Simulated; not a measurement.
# Pd3Tl3Nd3, r2SCAN: a self-consistent calculation at fixed positions

Program: an electronic-structure code (development build), plane waves with its own PAW datasets. The cell is strained, with displaced atoms. It was generated, and needn't be a real material.

## Input

Lengths are in Å, energies in eV and positions fractional. Keys for the starting density, mixing and convergence are left out.

```yaml
crystal:
  lattice:
    - [3.920579, 6.789405, -0.010273]
    - [-3.851759, 6.749671, -0.000383]
    - [-0.004941, -0.003074, 3.965422]
  atoms:
    - { symbol: Pd, position: [0.995434, 0.994062, 0.487159] }
    - { symbol: Tl, position: [0.238799, 0.759062, 0.000858] }
    - { symbol: Tl, position: [0.749179, 0.008663, 0.999373] }
    - { symbol: Tl, position: [0.012174, 0.234414, 0.009846] }
    - { symbol: Nd, position: [0.584331, 0.413659, 0.521299] }
    - { symbol: Nd, position: [0.415867, 0.999872, 0.479623] }
    - { symbol: Nd, position: [0.000521, 0.582251, 0.476034] }
    - { symbol: Pd, position: [0.342943, 0.327897, 0.011185] }
    - { symbol: Pd, position: [0.655318, 0.665944, 0.999523] }
kpoints:
  mp_grid: { grid: [3, 3, 5], shift: [0.5, 0.0, 0.5] }
magnetization:
  spin_polarized: false
scf:
  occupations: { method: fermi_dirac, width: 0.0126 }
  lower_state_search: standard
hamiltonian:
  pseudopotentials: { kind: paw }
  xc: r2scan
basis:
  ecutwfc: 500
```

## Result

- Free energy: -77365.4962 eV per cell, -8596.1662 eV per atom (its zero depends on the PAW datasets)
- Energy extrapolated to zero smearing: -77365.4724 eV per cell
- Valence electrons: 135
- k-points at the start of the run: 23
- Spin: not polarised

Electrons near each atom are the smooth valence density's integral over a sphere (radii in Å: Pd 1.40, Tl 1.40, Nd 1.40). The spheres may overlap, only waves up to 11 Å⁻¹ are summed, and the values aren't ionic charges.

| Atom | Electrons |
|---|---|
| Pd 1 | 17.48 |
| Tl 2 | 11.47 |
| Tl 3 | 11.48 |
| Tl 4 | 11.45 |
| Nd 5 | 11.52 |
| Nd 6 | 11.52 |
| Nd 7 | 11.49 |
| Pd 8 | 17.36 |
| Pd 9 | 17.34 |

Long-wave Fourier components of the smooth valence density, as its integral over the cell times exp(-iG·r), in electrons:

| h k l | d, Å | Re | Im |
|---|---|---|---|
| 1 0 0 | 6.770 | 1.63 | -0.50 |
| 1 1 0 | 6.769 | 4.98 | 0.90 |
| 0 1 0 | 6.711 | 4.93 | -0.53 |
| 0 0 1 | 3.965 | 14.8 | -3.90 |
| 2 1 0 | 3.920 | 22.1 | 1.02 |
| 1 -1 0 | 3.886 | 22.9 | -0.26 |
| 1 2 0 | 3.885 | 23.6 | 2.89 |
| 1 0 -1 | 3.426 | -11.4 | 1.26 |
| 1 1 -1 | 3.424 | -11.1 | -3.27 |
| 1 1 1 | 3.419 | -10.2 | 1.09 |
| 1 0 1 | 3.417 | -15.2 | -3.21 |
| 0 1 1 | 3.416 | -11.0 | -2.40 |
| 0 1 -1 | 3.412 | -10.7 | 0.59 |
| 2 0 0 | 3.385 | 9.98 | -1.80 |

This state isn't known to be the ground state.
